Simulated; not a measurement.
# Pb2Bi2Br2O4, r2SCAN: a self-consistent calculation at fixed positions

Program: an electronic-structure code (development build), plane waves with its own PAW datasets. The cell is a known structure type with other elements put in, then strained and with its atoms displaced. It was generated, and needn't be a real material.

## Input

Lengths are in Å, energies in eV and positions fractional. Keys for the starting density, mixing and convergence are left out.

```yaml
crystal:
  lattice:
    - [-5.474759, -0.057802, -0.052727]
    - [-0.057268, -5.409973, 0.108722]
    - [2.795593, -0.092253, 6.148675]
  atoms:
    - { symbol: Pb, position: [0.395861, 0.773048, 0.771995] }
    - { symbol: Pb, position: [0.638314, 0.239807, 0.251271] }
    - { symbol: Bi, position: [0.107825, 0.758492, 0.171765] }
    - { symbol: Bi, position: [0.932134, 0.253858, 0.814445] }
    - { symbol: Br, position: [0.746784, 0.771518, 0.508818] }
    - { symbol: Br, position: [0.26646, 0.266243, 0.531148] }
    - { symbol: O, position: [0.724016, 0.026212, 0.956694] }
    - { symbol: O, position: [0.297415, 0.45753, 0.037878] }
    - { symbol: O, position: [0.273263, 0.031427, 0.013832] }
    - { symbol: O, position: [0.715658, 0.530074, 0.96297] }
kpoints:
  mp_grid: { grid: [4, 4, 3], shift: [0.5, 0.0, 0.0] }
magnetization:
  spin_polarized: false
scf:
  occupations: { method: fermi_dirac }
  lower_state_search: "off"
hamiltonian:
  pseudopotentials: { kind: paw }
  xc: r2scan
basis:
  ecutwfc: 500
```

## Result

- Free energy: -56523.8496 eV per cell, -5652.3850 eV per atom (its zero depends on the PAW datasets)
- Energy extrapolated to zero smearing: -56523.8496 eV per cell
- Valence electrons: 96
- k-points at the start of the run: 24
- Spin: not polarised

Electrons near each atom are the smooth valence density's integral over a sphere (radii in Å: Pb 1.40, Bi 1.40, Br 1.40, O 0.95). The spheres may overlap, only waves up to 11 Å⁻¹ are summed, and the values aren't ionic charges.

| Atom | Electrons |
|---|---|
| Pb 1 | 12.10 |
| Pb 2 | 12.01 |
| Bi 3 | 12.63 |
| Bi 4 | 12.82 |
| Br 5 | 6.19 |
| Br 6 | 6.19 |
| O 7 | 5.70 |
| O 8 | 5.71 |
| O 9 | 5.75 |
| O 10 | 5.68 |

Long-wave Fourier components of the smooth valence density, as its integral over the cell times exp(-iG·r), in electrons:

| h k l | d, Å | Re | Im |
|---|---|---|---|
| 0 0 1 | 6.118 | 23.0 | 2.85 |
| 0 1 0 | 5.406 | 2.88 | -2.59 |
| 1 0 -1 | 5.033 | 2.94 | -2.61 |
| 1 0 0 | 4.960 | -1.35 | -0.61 |
| 0 1 1 | 4.134 | -0.26 | 0.86 |
| 0 1 -1 | 3.973 | 0.88 | -1.04 |
| 1 1 0 | 3.722 | 11.8 | -1.76 |
| 1 1 -1 | 3.690 | -17.3 | 2.74 |
| 1 -1 -1 | 3.677 | 16.2 | -2.96 |
| 1 -1 0 | 3.591 | -12.0 | 1.68 |
| 1 0 -2 | 3.302 | 12.7 | 0.64 |
| 1 0 1 | 3.240 | 1.71 | -1.96 |
| 0 0 2 | 3.059 | -2.59 | 1.36 |
| 1 -1 -2 | 2.842 | 33.2 | 0.08 |

This state isn't known to be the ground state.
